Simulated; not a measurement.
# PtCl4, PBE: a self-consistent calculation at fixed positions

Program: an electronic-structure code (development build), plane waves with its own PAW datasets. The system is an isolated atom, molecule or cluster in a periodic box.

## Input

Lengths are in Å, energies in eV and positions fractional. Keys for the starting density, mixing and convergence are left out.

```yaml
crystal:
  lattice:
    - [13.77481, 0.0, 0.0]
    - [0.0, 13.920777, 0.0]
    - [0.0, 0.0, 13.827125]
  atoms:
    - { symbol: Pt, position: [0.47447319, 0.52966854, 0.525944419] }
    - { symbol: Cl, position: [0.45571596, 0.587068041, 0.377775717] }
    - { symbol: Cl, position: [0.37921048, 0.624765746, 0.622224283] }
    - { symbol: Cl, position: [0.62078952, 0.522921433, 0.558088088] }
    - { symbol: Cl, position: [0.392757374, 0.375234254, 0.52096553] }
kpoints:
  mp_grid: { grid: [1, 1, 1], shift: [0.0, 0.0, 0.0] }
magnetization:
  spin_polarized: false
scf:
  occupations: { method: fermi_dirac }
  lower_state_search: "off"
hamiltonian:
  pseudopotentials: { kind: paw }
  xc: pbe
basis:
  ecutwfc: 420
```

## Result

- Free energy: -16840.3465 eV per cell, -3368.0693 eV per atom (its zero depends on the PAW datasets)
- Energy extrapolated to zero smearing: -16840.1710 eV per cell
- Valence electrons: 46
- k-points at the start of the run: 1
- Spin: not polarised

Electrons near each atom are the smooth valence density's integral over a sphere (radii in Å: Pt 1.40, Cl 1.28). The spheres may overlap, only waves up to 11 Å⁻¹ are summed, and the values aren't ionic charges.

| Atom | Electrons |
|---|---|
| Pt 1 | 17.14 |
| Cl 2 | 6.19 |
| Cl 3 | 6.14 |
| Cl 4 | 6.37 |
| Cl 5 | 6.07 |

Long-wave Fourier components of the smooth valence density, as its integral over the cell times exp(-iG·r), in electrons:

| h k l | d, Å | Re | Im |
|---|---|---|---|
| 0 1 0 | 13.921 | -39.2 | 7.68 |
| 0 0 1 | 13.827 | -40.0 | 6.12 |
| 1 0 0 | 13.775 | -38.8 | -8.97 |
| 0 1 1 | 9.810 | 33.3 | -10.1 |
| 0 1 -1 | 9.810 | 35.5 | -0.20 |
| 1 1 0 | 9.791 | 34.5 | -0.86 |
| 1 -1 0 | 9.791 | 32.4 | 12.7 |
| 1 0 1 | 9.759 | 35.2 | 3.12 |
| 1 0 -1 | 9.759 | 32.7 | 11.1 |
| 1 1 1 | 7.991 | -29.6 | 4.38 |
| 1 1 -1 | 7.991 | -29.5 | -4.25 |
| 1 -1 1 | 7.991 | -30.3 | -7.06 |
| 1 -1 -1 | 7.991 | -28.8 | -11.7 |
| 0 2 0 | 6.960 | 23.6 | -12.9 |

This state isn't known to be the ground state.
